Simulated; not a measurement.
# O6Zn2In2, a composed functional: a self-consistent calculation at fixed positions

Program: an electronic-structure code (development build), plane waves with its own PAW datasets. The cell is a known structure type with other elements put in, then strained and with its atoms displaced. It was generated, and needn't be a real material.

## Input

Lengths are in Å, energies in eV and positions fractional. Keys for the starting density, mixing and convergence are left out.

```yaml
crystal:
  lattice:
    - [1.608474, 2.751399, -0.05548]
    - [-1.776378, 2.848338, -0.021939]
    - [-0.121993, -0.162572, 11.757396]
  atoms:
    - { symbol: O, position: [0.39304, 0.286635, 0.084824] }
    - { symbol: O, position: [0.66939, 0.683145, 0.588737] }
    - { symbol: O, position: [0.269635, 0.427999, 0.410675] }
    - { symbol: O, position: [0.66017, 0.723932, 0.911521] }
    - { symbol: O, position: [0.046858, 0.008725, 0.25707] }
    - { symbol: O, position: [0.933227, 0.0369, 0.750472] }
    - { symbol: Zn, position: [0.274628, 0.398662, 0.255204] }
    - { symbol: Zn, position: [0.643392, 0.759186, 0.767862] }
    - { symbol: In, position: [0.026873, 0.024008, 0.995735] }
    - { symbol: In, position: [0.940077, 0.008264, 0.491233] }
kpoints:
  mp_grid: { grid: [6, 6, 2], shift: [0.5, 0.5, 0.0] }
magnetization:
  spin_polarized: false
scf:
  occupations: { method: fermi_dirac, width: 0.1064 }
  lower_state_search: "off"
hamiltonian:
  pseudopotentials: { kind: paw }
  xc: { exchange: r2scan, correlation: pbe }
basis:
  ecutwfc: 500
```

## Result

- Free energy: -21280.5770 eV per cell, -2128.0577 eV per atom (its zero depends on the PAW datasets)
- Energy extrapolated to zero smearing: -21280.4633 eV per cell
- Valence electrons: 86
- k-points at the start of the run: 36
- Spin: not polarised

Electrons near each atom are the smooth valence density's integral over a sphere (radii in Å: O 0.95, Zn 1.40, In 1.40). The spheres may overlap, only waves up to 11 Å⁻¹ are summed, and the values aren't ionic charges.

| Atom | Electrons |
|---|---|
| O 1 | 5.75 |
| O 2 | 5.67 |
| O 3 | 5.83 |
| O 4 | 5.90 |
| O 5 | 5.77 |
| O 6 | 5.83 |
| Zn 7 | 12.62 |
| Zn 8 | 13.27 |
| In 9 | 11.78 |
| In 10 | 11.71 |

Long-wave Fourier components of the smooth valence density, as its integral over the cell times exp(-iG·r), in electrons:

| h k l | d, Å | Re | Im |
|---|---|---|---|
| 0 0 1 | 11.752 | 0.77 | -0.32 |
| 0 0 2 | 5.876 | -0.45 | 5.40 |
| 0 0 3 | 3.917 | -0.97 | -0.32 |
| 0 1 0 | 2.971 | 9.94 | 2.71 |
| 0 0 4 | 2.938 | 28.3 | -3.37 |
| 0 1 1 | 2.883 | -16.4 | 6.62 |
| 0 1 -1 | 2.878 | 23.3 | -9.39 |
| 1 0 0 | 2.820 | 7.23 | 0.69 |
| 1 1 0 | 2.796 | 2.48 | 3.55 |
| 1 0 -1 | 2.762 | 21.5 | 2.86 |
| 1 1 -1 | 2.737 | -18.6 | -0.57 |
| 1 0 1 | 2.722 | -27.1 | -5.78 |
| 1 1 1 | 2.702 | 15.0 | -8.75 |
| 0 1 2 | 2.655 | 4.35 | -2.83 |

This state isn't known to be the ground state.
